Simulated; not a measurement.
# Li2Be2B2O6, r2SCAN: a self-consistent calculation at fixed positions

Program: an electronic-structure code (development build), plane waves with its own PAW datasets. The cell is strained, with displaced atoms. It was generated, and needn't be a real material.

## Input

Lengths are in Å, energies in eV and positions fractional. Keys for the starting density, mixing and convergence are left out.

```yaml
crystal:
  lattice:
    - [4.583106, -0.213083, -0.058537]
    - [2.060518, 4.014062, 0.041762]
    - [1.6664, 1.507865, 5.382624]
  atoms:
    - { symbol: Li, position: [0.733073, 0.122588, 0.168778] }
    - { symbol: Li, position: [0.258936, 0.871062, 0.828072] }
    - { symbol: Be, position: [0.359493, 0.718219, 0.334382] }
    - { symbol: Be, position: [0.640568, 0.269567, 0.655327] }
    - { symbol: B, position: [0.07627, 0.399293, 0.262417] }
    - { symbol: B, position: [0.918251, 0.576254, 0.736726] }
    - { symbol: O, position: [0.141865, 0.687755, 0.209272] }
    - { symbol: O, position: [0.865411, 0.309862, 0.793327] }
    - { symbol: O, position: [0.336839, 0.10642, 0.2724] }
    - { symbol: O, position: [0.671547, 0.915178, 0.737504] }
    - { symbol: O, position: [0.245745, 0.571255, 0.67289] }
    - { symbol: O, position: [0.749924, 0.434144, 0.333626] }
kpoints:
  mp_grid: { grid: [4, 5, 4], shift: [0.0, 0.0, 0.0] }
magnetization:
  spin_polarized: false
scf:
  occupations: { method: fermi_dirac }
  lower_state_search: "off"
hamiltonian:
  pseudopotentials: { kind: paw }
  xc: r2scan
basis:
  ecutwfc: 500
```

## Result

- Free energy: -4336.7203 eV per cell, -361.3934 eV per atom (its zero depends on the PAW datasets)
- Energy extrapolated to zero smearing: -4336.7203 eV per cell
- Valence electrons: 52
- k-points at the start of the run: 42
- Spin: not polarised

Electrons near each atom are the smooth valence density's integral over a sphere (radii in Å: Li 1.40, Be 1.31, B 1.15, O 0.95). The spheres may overlap, only waves up to 11 Å⁻¹ are summed, and the values aren't ionic charges.

| Atom | Electrons |
|---|---|
| Li 1 | 3.73 |
| Li 2 | 3.62 |
| Be 3 | 4.59 |
| Be 4 | 4.88 |
| B 5 | 5.34 |
| B 6 | 5.40 |
| O 7 | 6.06 |
| O 8 | 6.14 |
| O 9 | 6.00 |
| O 10 | 5.96 |
| O 11 | 5.93 |
| O 12 | 5.97 |

Long-wave Fourier components of the smooth valence density, as its integral over the cell times exp(-iG·r), in electrons:

| h k l | d, Å | Re | Im |
|---|---|---|---|
| 0 0 1 | 5.377 | -3.06 | 0.14 |
| 1 0 0 | 4.141 | 3.11 | -0.01 |
| 0 1 0 | 3.921 | -4.59 | -0.59 |
| 0 1 1 | 3.740 | 1.06 | 0.60 |
| 1 1 1 | 3.661 | -0.70 | 0.53 |
| 1 1 0 | 3.543 | 0.79 | 0.72 |
| 1 0 1 | 3.505 | -3.73 | 0.63 |
| 1 0 -1 | 3.094 | 7.32 | -0.43 |
| 0 1 -1 | 2.798 | 6.48 | -0.14 |
| 0 0 2 | 2.688 | -24.4 | 0.76 |
| 1 1 2 | 2.685 | 16.2 | -1.27 |
| 0 1 2 | 2.607 | 5.62 | 0.21 |
| 1 1 -1 | 2.549 | 2.18 | -0.15 |
| 1 -1 0 | 2.447 | -13.9 | 0.19 |

This state isn't known to be the ground state.
